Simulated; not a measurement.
# Bi4Nd2Au2, PBE +U: a self-consistent calculation at fixed positions

Program: an electronic-structure code (development build), plane waves with its own PAW datasets. The cell matches entry 1561800 of the Crystallography Open Database, at 0.988 times its volume per atom.

## Input

Lengths are in Å, energies in eV and positions fractional. Keys for the starting density, mixing and convergence are left out.

```yaml
crystal:
  lattice:
    - [4.58304492, 0.0, 0.0]
    - [0.0, 4.58304492, 0.0]
    - [0.0, 0.0, 9.81839198]
  atoms:
    - { symbol: Bi, position: [0.25, 0.25, 0.8174] }
    - { symbol: Bi, position: [0.75, 0.75, 0.1826] }
    - { symbol: Nd, position: [0.75, 0.75, 0.7617], spin: 3.0 }
    - { symbol: Nd, position: [0.25, 0.25, 0.2383], spin: -3.0 }
    - { symbol: Bi, position: [0.75, 0.25, 0.5] }
    - { symbol: Bi, position: [0.25, 0.75, 0.5] }
    - { symbol: Au, position: [0.75, 0.25, 0.0] }
    - { symbol: Au, position: [0.25, 0.75, 0.0] }
kpoints:
  mp_grid: { grid: [4, 4, 2], shift: [0.0, 0.0, 0.5] }
magnetization:
  spin_polarized: true
scf:
  occupations: { method: fermi_dirac, width: 0.0647 }
hamiltonian:
  pseudopotentials: { kind: paw }
  xc: pbe
  hubbard:
    projectors: all-electron-ortho-atomic
    sites: [{ species: Nd, l: f, u_eff: 4.54 }]
basis:
  ecutwfc: 420
```

## Result

- Free energy: -90549.9665 eV per cell, -11318.7458 eV per atom (its zero depends on the PAW datasets)
- Energy extrapolated to zero smearing: -90549.9434 eV per cell
- Valence electrons: 126
- k-points at the start of the run: 16 (the crystal's symmetry wasn't imposed)
- Spin: collinear
- Total spin moment of the cell: about 0.0 μB

Electrons near each atom are the smooth valence density's integral over a sphere (radii in Å: Bi 1.40, Nd 1.40, Au 1.40). The spheres may overlap, only waves up to 11 Å⁻¹ are summed, and the values aren't ionic charges. The spin moments are the program's own, from other spheres that don't overlap.

| Atom | Electrons | Spin moment, μB |
|---|---|---|
| Bi 1 | 12.96 | -0.01 |
| Bi 2 | 12.96 | 0.01 |
| Nd 3 | 11.48 | 3.09 |
| Nd 4 | 11.48 | -3.09 |
| Bi 5 | 12.89 | 0.00 |
| Bi 6 | 12.89 | 0.00 |
| Au 7 | 17.91 | 0.00 |
| Au 8 | 17.91 | 0.00 |

Long-wave Fourier components of the smooth valence density, as its integral over the cell times exp(-iG·r), in electrons:

| h k l | d, Å | Re | Im |
|---|---|---|---|
| 0 0 1 | 9.818 | 21.6 | 0.00 |
| 0 0 2 | 4.909 | 19.2 | 0.00 |
| 0 1 1 | 4.153 | 1.12 | 0.00 |
| 0 1 -1 | 4.153 | -1.12 | 0.00 |
| 1 0 1 | 4.153 | 1.12 | 0.00 |
| 1 0 -1 | 4.153 | -1.12 | 0.00 |
| 0 1 2 | 3.350 | 11.0 | 0.00 |
| 0 1 -2 | 3.350 | -11.0 | 0.00 |
| 1 0 2 | 3.350 | 11.0 | 0.00 |
| 1 0 -2 | 3.350 | -11.0 | 0.00 |
| 0 0 3 | 3.273 | -11.7 | 0.00 |
| 1 1 0 | 3.241 | 10.9 | 0.00 |
| 1 -1 0 | 3.241 | -10.9 | 0.00 |
| 1 1 1 | 3.077 | 0.11 | 0.00 |

This state isn't known to be the ground state. An open f shell has many self-consistent states, and a run often ends in a higher one.
